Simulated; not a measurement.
# S2YbNa, a composed functional: a self-consistent calculation at fixed positions

Program: an electronic-structure code (development build), plane waves with its own PAW datasets. The cell matches entry 1537918 of the Crystallography Open Database, at 0.983 times its volume per atom.

## Input

Lengths are in Å, energies in eV and positions fractional. Keys for the starting density, mixing and convergence are left out.

```yaml
crystal:
  lattice:
    - [3.887585, 0.0, 0.0]
    - [-1.943792, 3.366748, 0.0]
    - [-1.943792, 1.122249, 6.628451]
  atoms:
    - { symbol: S, position: [0.26, 0.74, 0.78] }
    - { symbol: S, position: [0.74, 0.26, 0.22] }
    - { symbol: Yb, position: [0.0, 0.0, 0.0] }
    - { symbol: Na, position: [0.5, 0.5, 0.5] }
kpoints:
  mp_grid: { grid: [5, 5, 3], shift: [0.5, 0.5, 0.0] }
magnetization:
  spin_polarized: false
scf:
  occupations: { method: fermi_dirac }
  lower_state_search: "off"
hamiltonian:
  pseudopotentials: { kind: paw }
  xc:
    exchange: { pbe: { weight: 1.0, kappa: 0.505, mu: 0.1783 } }
    correlation: lyp
basis:
  ecutwfc: 420
```

## Result

- Free energy: -16991.3793 eV per cell, -4247.8448 eV per atom (its zero depends on the PAW datasets)
- Energy extrapolated to zero smearing: -16991.2822 eV per cell
- Valence electrons: 45
- k-points at the start of the run: 24
- Spin: not polarised

Electrons near each atom are the smooth valence density's integral over a sphere (radii in Å: S 1.32, Yb 1.40, Na 1.40). The spheres may overlap, only waves up to 11 Å⁻¹ are summed, and the values aren't ionic charges.

| Atom | Electrons |
|---|---|
| S 1 | 5.40 |
| S 2 | 5.40 |
| Yb 3 | 22.10 |
| Na 4 | 8.27 |

Long-wave Fourier components of the smooth valence density, as the integral over the cell of the density times exp(-iG·r), in electrons:

| h k l | d, Å | Re | Im |
|---|---|---|---|
| 0 0 1 | 6.628 | 15.4 | 0.00 |
| 1 0 0 | 3.320 | 9.98 | 0.00 |
| 1 -1 -1 | 3.320 | 9.98 | 0.00 |
| 0 1 0 | 3.320 | 9.98 | 0.00 |
| 0 0 2 | 3.314 | 18.4 | 0.00 |
| 1 0 -1 | 3.189 | 17.9 | 0.00 |
| 1 -1 0 | 3.189 | 17.9 | 0.00 |
| 0 1 1 | 3.189 | 17.9 | 0.00 |
| 1 0 1 | 2.788 | 26.6 | 0.00 |
| 1 -1 -2 | 2.788 | 26.6 | 0.00 |
| 0 1 -1 | 2.788 | 26.6 | 0.00 |
| 0 1 2 | 2.570 | 7.33 | 0.00 |
| 1 0 -2 | 2.570 | 7.33 | 0.00 |
| 1 -1 1 | 2.570 | 7.33 | 0.00 |

This state isn't known to be the ground state.
